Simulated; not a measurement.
# Pr4O8Cd4, r2SCAN: a self-consistent calculation at fixed positions

Program: an electronic-structure code (development build), plane waves with its own PAW datasets. The cell is a known structure type with other elements put in, then strained and with its atoms displaced. It was generated, and needn't be a real material.

## Input

Lengths are in Å, energies in eV and positions fractional. Keys for the starting density, mixing and convergence are left out.

```yaml
crystal:
  lattice:
    - [3.585275, 0.020952, -0.097824]
    - [0.035309, 5.963771, 0.0402]
    - [-0.319398, 0.077884, 11.43942]
  atoms:
    - { symbol: Pr, position: [0.240556, 0.12265, 0.140951] }
    - { symbol: Pr, position: [0.75588, 0.406969, 0.645053] }
    - { symbol: Pr, position: [0.733472, 0.891501, 0.860213] }
    - { symbol: Pr, position: [0.246501, 0.597428, 0.360758] }
    - { symbol: O, position: [0.236729, 0.230762, 0.47041] }
    - { symbol: O, position: [0.742374, 0.275165, 0.967727] }
    - { symbol: O, position: [0.756039, 0.761007, 0.52814] }
    - { symbol: O, position: [0.266252, 0.743274, 0.028028] }
    - { symbol: O, position: [0.241011, 0.653095, 0.751071] }
    - { symbol: O, position: [0.74538, 0.8424, 0.248934] }
    - { symbol: O, position: [0.754827, 0.347165, 0.251523] }
    - { symbol: O, position: [0.268851, 0.156086, 0.755566] }
    - { symbol: Cd, position: [0.261328, 0.898402, 0.608458] }
    - { symbol: Cd, position: [0.755153, 0.597421, 0.105216] }
    - { symbol: Cd, position: [0.742365, 0.10846, 0.3912] }
    - { symbol: Cd, position: [0.264021, 0.406431, 0.895489] }
kpoints:
  mp_grid: { grid: [5, 3, 2], shift: [0.0, 0.5, 0.5] }
magnetization:
  spin_polarized: false
scf:
  occupations: { method: fermi_dirac, width: 0.1447 }
  lower_state_search: standard
hamiltonian:
  pseudopotentials: { kind: paw }
  xc: r2scan
basis:
  ecutwfc: 500
```

## Result

- Free energy: -65421.6752 eV per cell, -4088.8547 eV per atom (its zero depends on the PAW datasets)
- Energy extrapolated to zero smearing: -65420.5109 eV per cell
- Valence electrons: 180
- k-points at the start of the run: 15
- Spin: not polarised

Electrons near each atom are the smooth valence density's integral over a sphere (radii in Å: Pr 1.40, O 0.95, Cd 1.40). The spheres may overlap, only waves up to 11 Å⁻¹ are summed, and the values aren't ionic charges.

| Atom | Electrons |
|---|---|
| Pr 1 | 10.39 |
| Pr 2 | 10.40 |
| Pr 3 | 10.40 |
| Pr 4 | 10.39 |
| O 5 | 5.66 |
| O 6 | 5.68 |
| O 7 | 5.65 |
| O 8 | 5.65 |
| O 9 | 5.69 |
| O 10 | 5.64 |
| O 11 | 5.69 |
| O 12 | 5.66 |
| Cd 13 | 18.92 |
| Cd 14 | 18.96 |
| Cd 15 | 18.99 |
| Cd 16 | 19.06 |

Long-wave Fourier components of the smooth valence density, as its integral over the cell times exp(-iG·r), in electrons:

| h k l | d, Å | Re | Im |
|---|---|---|---|
| 0 0 1 | 11.426 | 0.99 | 0.21 |
| 0 1 0 | 5.963 | -3.15 | -0.55 |
| 0 0 2 | 5.713 | 6.47 | 1.01 |
| 0 1 1 | 5.317 | -29.4 | 0.18 |
| 0 1 -1 | 5.256 | -24.3 | -0.11 |
| 0 1 2 | 4.154 | 24.4 | 0.42 |
| 0 1 -2 | 4.097 | -25.9 | 0.71 |
| 0 0 3 | 3.808 | 1.45 | -0.22 |
| 1 0 0 | 3.581 | -2.94 | 0.11 |
| 1 0 -1 | 3.472 | -32.5 | 2.34 |
| 1 0 1 | 3.364 | 30.4 | -2.37 |
| 0 1 3 | 3.230 | -1.36 | 0.56 |
| 0 1 -3 | 3.189 | 1.75 | -0.17 |
| 1 0 -2 | 3.113 | -0.27 | 1.62 |

This state isn't known to be the ground state.
